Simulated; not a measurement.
# Ir3Se, revPBE with spin-orbit coupling: a self-consistent calculation at fixed positions

Program: an electronic-structure code (development build), plane waves with its own PAW datasets. The cell is a known structure type with other elements put in, at an estimated volume. It was generated, and needn't be a real material.

## Input

Lengths are in Å, energies in eV and positions fractional. Keys for the starting density, mixing and convergence are left out.

```yaml
crystal:
  lattice:
    - [4.01523127, 0.0, 0.0]
    - [0.0, 4.01523127, 0.0]
    - [0.0, 0.0, 4.01523127]
  atoms:
    - { symbol: Ir, position: [0.0, 0.5, 0.5], spin: 1, spin_axis: [0.0, 0.0, 1.0] }
    - { symbol: Ir, position: [0.5, 0.0, 0.5], spin: 1, spin_axis: [0.0, 0.0, 1.0] }
    - { symbol: Ir, position: [0.5, 0.5, 0.0], spin: 1, spin_axis: [0.0, 0.0, 1.0] }
    - { symbol: Se, position: [0.0, 0.0, 0.0] }
kpoints:
  mp_grid: { grid: [5, 5, 5], shift: [0.0, 0.0, 0.0] }
magnetization:
  noncollinear: true
  spin_orbit: true
scf:
  occupations: { method: fermi_dirac }
hamiltonian:
  pseudopotentials: { kind: paw_fr }
  xc: revpbe
basis:
  ecutwfc: 420
```

## Result

- Free energy: -41401.2338 eV per cell, -10350.3084 eV per atom (its zero depends on the PAW datasets)
- Energy extrapolated to zero smearing: -41401.1740 eV per cell
- Valence electrons: 67
- k-points at the start of the run: 18
- Spin: spinor wavefunctions, with every site's spin moment under 0.01 μB

Electrons near each atom are the smooth valence density's integral over a sphere (radii in Å: Ir 1.40, Se 1.40). The spheres may overlap, only waves up to 11 Å⁻¹ are summed, and the values aren't ionic charges.

| Atom | Electrons |
|---|---|
| Ir 1 | 15.85 |
| Ir 2 | 15.85 |
| Ir 3 | 15.85 |
| Se 4 | 14.92 |

Long-wave Fourier components of the smooth valence density, as its integral over the cell times exp(-iG·r), in electrons:

| h k l | d, Å | Re | Im |
|---|---|---|---|
| 0 0 1 | 4.015 | 0.09 | 0.00 |
| 0 1 0 | 4.015 | 0.09 | 0.00 |
| 1 0 0 | 4.015 | 0.09 | 0.00 |
| 0 1 1 | 2.839 | 1.01 | 0.00 |
| 0 1 -1 | 2.839 | 1.01 | 0.00 |
| 1 0 1 | 2.839 | 1.01 | 0.00 |
| 1 0 -1 | 2.839 | 1.01 | 0.00 |
| 1 1 0 | 2.839 | 1.01 | 0.00 |
| 1 -1 0 | 2.839 | 1.01 | 0.00 |
| 1 1 1 | 2.318 | 30.5 | 0.00 |
| 1 1 -1 | 2.318 | 30.5 | 0.00 |
| 1 -1 1 | 2.318 | 30.5 | 0.00 |
| 1 -1 -1 | 2.318 | 30.5 | 0.00 |
| 0 0 2 | 2.008 | 25.0 | 0.00 |

This state isn't known to be the ground state.
